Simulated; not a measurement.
# SeGd, PBE: a self-consistent calculation at fixed positions

Program: an electronic-structure code (development build), plane waves with its own PAW datasets. The cell is a crystal's, with a point defect. It was generated, and needn't be a real material.

## Input

Lengths are in Å, energies in eV and positions fractional. Keys for the starting density, mixing and convergence are left out.

```yaml
crystal:
  lattice:
    - [-0.080338, 2.775406, 2.939936]
    - [2.688116, -0.092255, 2.951854]
    - [2.744342, 2.84355, -0.148481]
  atoms:
    - { symbol: Se, position: [0.013126, 0.997927, 0.986811] }
    - { symbol: Gd, position: [0.501222, 0.496634, 0.486466] }
kpoints:
  mp_grid: { grid: [5, 5, 5], shift: [0.5, 0.0, 0.5] }
magnetization:
  spin_polarized: false
scf:
  occupations: { method: fermi_dirac }
  lower_state_search: "off"
hamiltonian:
  pseudopotentials: { kind: paw }
  xc: pbe
basis:
  ecutwfc: 420
```

## Result

- Free energy: -14798.2042 eV per cell, -7399.1021 eV per atom (its zero depends on the PAW datasets)
- Energy extrapolated to zero smearing: -14797.7960 eV per cell
- Valence electrons: 34
- k-points at the start of the run: 63
- Spin: not polarised

Electrons near each atom are the smooth valence density's integral over a sphere (radii in Å: Se 1.40, Gd 1.40). The spheres may overlap, only waves up to 11 Å⁻¹ are summed, and the values aren't ionic charges.

| Atom | Electrons |
|---|---|
| Se 1 | 15.25 |
| Gd 2 | 15.95 |

Long-wave Fourier components of the smooth valence density, as its integral over the cell times exp(-iG·r), in electrons:

| h k l | d, Å | Re | Im |
|---|---|---|---|
| 0 0 1 | 3.414 | 0.15 | -0.01 |
| 0 1 0 | 3.329 | 0.19 | -0.09 |
| 1 0 0 | 3.317 | 0.15 | -0.87 |
| 1 1 1 | 3.195 | 0.30 | -0.94 |
| 1 1 0 | 3.014 | 21.6 | -0.62 |
| 1 0 1 | 2.852 | 20.6 | 0.78 |
| 0 1 1 | 2.754 | 19.9 | 2.02 |
| 0 1 -1 | 2.131 | 15.5 | -1.04 |
| 1 0 -1 | 2.083 | 15.0 | -1.98 |
| 2 1 1 | 2.017 | 14.5 | 0.07 |
| 1 -1 0 | 1.992 | 14.3 | -0.93 |
| 1 2 1 | 1.986 | 14.2 | 0.99 |
| 1 1 2 | 1.971 | 14.0 | 1.91 |
| 1 1 -1 | 1.845 | 1.22 | -0.66 |

This state isn't known to be the ground state.
